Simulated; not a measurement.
# B2, PBE: a self-consistent calculation at fixed positions

Program: an electronic-structure code (development build), plane waves with its own PAW datasets. The system is an isolated atom, molecule or cluster in a periodic box.

## Input

Lengths are in Å, energies in eV and positions fractional. Keys for the starting density, mixing and convergence are left out.

```yaml
crystal:
  lattice:
    - [12.221659, 0.0, 0.0]
    - [0.0, 12.221659, 0.0]
    - [0.0, 0.0, 12.221659]
  atoms:
    - { symbol: B, position: [0.5, 0.5, 0.441276858], spin: 1.0 }
    - { symbol: B, position: [0.5, 0.5, 0.558723142], spin: 1.0 }
kpoints:
  mp_grid: { grid: [1, 1, 1], shift: [0.0, 0.0, 0.0] }
magnetization:
  spin_polarized: true
scf:
  occupations: { method: fermi_dirac }
hamiltonian:
  pseudopotentials: { kind: paw }
  xc: pbe
basis:
  ecutwfc: 420
```

## Result

- Free energy: -302.6103 eV per cell, -151.3051 eV per atom (its zero depends on the PAW datasets)
- Energy extrapolated to zero smearing: -302.6102 eV per cell
- Valence electrons: 6
- k-points at the start of the run: 1 (the crystal's symmetry wasn't imposed)
- Spin: collinear
- Total spin moment of the cell: about 4.0 μB

Electrons near each atom are the smooth valence density's integral over a sphere (radii in Å: B 1.15). The spheres may overlap, only waves up to 11 Å⁻¹ are summed, and the values aren't ionic charges. The spin moments are the program's own, from other spheres that don't overlap.

| Atom | Electrons | Spin moment, μB |
|---|---|---|
| B 1 | 2.64 | 0.44 |
| B 2 | 2.64 | 0.44 |

Long-wave Fourier components of the smooth valence density, as its integral over the cell times exp(-iG·r), in electrons:

| h k l | d, Å | Re | Im |
|---|---|---|---|
| 0 0 1 | 12.222 | -5.29 | 0.00 |
| 0 1 0 | 12.222 | -5.67 | 0.00 |
| 1 0 0 | 12.222 | -5.67 | 0.00 |
| 0 1 1 | 8.642 | 5.01 | 0.00 |
| 0 1 -1 | 8.642 | 5.01 | 0.00 |
| 1 0 1 | 8.642 | 5.01 | 0.00 |
| 1 0 -1 | 8.642 | 5.01 | 0.00 |
| 1 1 0 | 8.642 | 5.37 | 0.00 |
| 1 -1 0 | 8.642 | 5.37 | 0.00 |
| 1 1 1 | 7.056 | -4.75 | 0.00 |
| 1 1 -1 | 7.056 | -4.75 | 0.00 |
| 1 -1 1 | 7.056 | -4.75 | 0.00 |
| 1 -1 -1 | 7.056 | -4.75 | 0.00 |
| 0 0 2 | 6.111 | 3.59 | 0.00 |

This state isn't known to be the ground state.
